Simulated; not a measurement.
# In2Sm2Ag4, PBE: a self-consistent calculation at fixed positions

Program: an electronic-structure code (development build), plane waves with its own PAW datasets. The cell matches entry 1509651 of the Crystallography Open Database, at 1.016 times its volume per atom.

## Input

Lengths are in Å, energies in eV and positions fractional. Keys for the starting density, mixing and convergence are left out.

```yaml
crystal:
  lattice:
    - [0.0, 7.03814108, 7.03814108]
    - [3.51907054, 0.0, 3.51907054]
    - [3.51907054, 3.51907054, 0.0]
  atoms:
    - { symbol: In, position: [0.0, 0.0, 0.0], spin: 0.0 }
    - { symbol: In, position: [0.5, 0.0, 0.0], spin: 0.0 }
    - { symbol: Sm, position: [0.25, 0.5, 0.5], spin: 5.0 }
    - { symbol: Sm, position: [0.75, 0.5, 0.5], spin: -5.0 }
    - { symbol: Ag, position: [0.125, 0.25, 0.25], spin: 0.0 }
    - { symbol: Ag, position: [0.625, 0.25, 0.25], spin: 0.0 }
    - { symbol: Ag, position: [0.375, 0.75, 0.75], spin: 0.0 }
    - { symbol: Ag, position: [0.875, 0.75, 0.75], spin: 0.0 }
kpoints:
  mp_grid: { grid: [3, 5, 5], shift: [0.0, 0.0, 0.0] }
magnetization:
  spin_polarized: true
scf:
  occupations: { method: fermi_dirac }
hamiltonian:
  pseudopotentials: { kind: paw }
  xc: pbe
basis:
  ecutwfc: 420
```

## Result

- Free energy: -58049.4293 eV per cell, -7256.1787 eV per atom (its zero depends on the PAW datasets)
- Energy extrapolated to zero smearing: -58049.1386 eV per cell
- Valence electrons: 134
- k-points at the start of the run: 38 (the crystal's symmetry wasn't imposed)
- Spin: collinear
- Total spin moment of the cell: about 0.0 μB

Electrons near each atom are the smooth valence density's integral over a sphere (radii in Å: In 1.40, Sm 1.40, Ag 1.40). The spheres may overlap, only waves up to 11 Å⁻¹ are summed, and the values aren't ionic charges. The spin moments are the program's own, from other spheres that don't overlap.

| Atom | Electrons | Spin moment, μB |
|---|---|---|
| In 1 | 11.46 | 0.00 |
| In 2 | 11.46 | 0.00 |
| Sm 3 | 13.79 | 5.55 |
| Sm 4 | 13.79 | -5.55 |
| Ag 5 | 18.11 | 0.01 |
| Ag 6 | 18.11 | -0.01 |
| Ag 7 | 18.11 | 0.01 |
| Ag 8 | 18.11 | -0.01 |

Long-wave Fourier components of the smooth valence density, as its integral over the cell times exp(-iG·r), in electrons:

| h k l | d, Å | Re | Im |
|---|---|---|---|
| 0 0 1 | 4.064 | -3.29 | 0.00 |
| 0 1 0 | 4.064 | -3.29 | 0.00 |
| 2 0 0 | 4.064 | -3.29 | 0.00 |
| 2 1 1 | 4.064 | -3.29 | 0.00 |
| 0 1 1 | 3.519 | -18.8 | 0.00 |
| 2 0 1 | 3.519 | -18.8 | 0.00 |
| 2 1 0 | 3.519 | -18.8 | 0.00 |
| 0 1 -1 | 2.488 | 69.7 | 0.00 |
| 2 0 -1 | 2.488 | 69.7 | 0.00 |
| 2 1 2 | 2.488 | 69.7 | 0.00 |
| 2 2 1 | 2.488 | 69.7 | 0.00 |
| 2 -1 0 | 2.488 | 69.7 | 0.00 |
| 4 1 1 | 2.488 | 69.7 | 0.00 |
| 2 1 -1 | 2.122 | -1.18 | 0.00 |

This state isn't known to be the ground state. An open f shell has many self-consistent states, and a run often ends in a higher one.
